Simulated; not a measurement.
# Pu2O4, r2SCAN +U: a self-consistent calculation at fixed positions

Program: an electronic-structure code (development build), plane waves with its own PAW datasets. The cell is a known structure type with other elements put in, at an estimated volume. It was generated, and needn't be a real material.

## Input

Lengths are in Å, energies in eV and positions fractional. Keys for the starting density, mixing and convergence are left out.

```yaml
crystal:
  lattice:
    - [2.72186951, 2.72186951, 0.0]
    - [-2.72186951, 2.72186951, 0.0]
    - [0.0, 0.0, 5.44373903]
  atoms:
    - { symbol: Pu, position: [0.0, 0.0, 0.0], spin: 5.0 }
    - { symbol: Pu, position: [0.5, 0.5, 0.5], spin: -5.0 }
    - { symbol: O, position: [0.5, 0.0, 0.25] }
    - { symbol: O, position: [0.0, 0.5, 0.75] }
    - { symbol: O, position: [0.5, 0.0, 0.75] }
    - { symbol: O, position: [0.0, 0.5, 0.25] }
kpoints:
  mp_grid: { grid: [5, 5, 4], shift: [0.5, 0.5, 0.0] }
magnetization:
  spin_polarized: true
scf:
  occupations: { method: fermi_dirac, width: 0.025 }
hamiltonian:
  pseudopotentials: { kind: paw }
  xc: r2scan
  hubbard:
    sites: [{ species: Pu, l: f, u_eff: 5.76 }]
    projectors: all-electron-ortho-atomic
basis:
  ecutwfc: 500
```

## Result

- Free energy: -32438.2986 eV per cell, -5406.3831 eV per atom (its zero depends on the PAW datasets)
- Energy extrapolated to zero smearing: -32438.2986 eV per cell
- Valence electrons: 56
- k-points at the start of the run: 51 (the crystal's symmetry wasn't imposed)
- Spin: collinear
- Total spin moment of the cell: about 0.0 μB

Electrons near each atom are the smooth valence density's integral over a sphere (radii in Å: Pu 1.40, O 0.95). The spheres may overlap, only waves up to 11 Å⁻¹ are summed, and the values aren't ionic charges. The spin moments are the program's own, from other spheres that don't overlap.

| Atom | Electrons | Spin moment, μB |
|---|---|---|
| Pu 1 | 13.03 | 3.67 |
| Pu 2 | 13.03 | -3.67 |
| O 3 | 5.79 | 0.00 |
| O 4 | 5.78 | 0.00 |
| O 5 | 5.79 | 0.00 |
| O 6 | 5.78 | 0.00 |

Long-wave Fourier components of the smooth valence density, as the integral over the cell of the density times exp(-iG·r), in electrons:

| h k l | d, Å | Re | Im |
|---|---|---|---|
| 0 1 1 | 3.143 | 15.5 | 0.00 |
| 0 1 -1 | 3.143 | 15.4 | 0.00 |
| 1 0 1 | 3.143 | 15.4 | 0.00 |
| 1 0 -1 | 3.143 | 15.5 | 0.00 |
| 0 0 2 | 2.722 | -4.51 | 0.00 |
| 1 1 0 | 2.722 | -4.51 | 0.00 |
| 1 -1 0 | 2.722 | -4.51 | 0.00 |
| 1 1 2 | 1.925 | 17.7 | 0.00 |
| 1 1 -2 | 1.925 | 17.7 | 0.00 |
| 1 -1 2 | 1.925 | 17.7 | 0.00 |
| 1 -1 -2 | 1.925 | 17.7 | 0.00 |
| 0 2 0 | 1.925 | 17.7 | 0.00 |
| 2 0 0 | 1.925 | 17.7 | 0.00 |
| 0 2 1 | 1.815 | -0.03 | 0.00 |

This state isn't known to be the ground state. An open f shell has many self-consistent states, and a run often ends in a higher one.
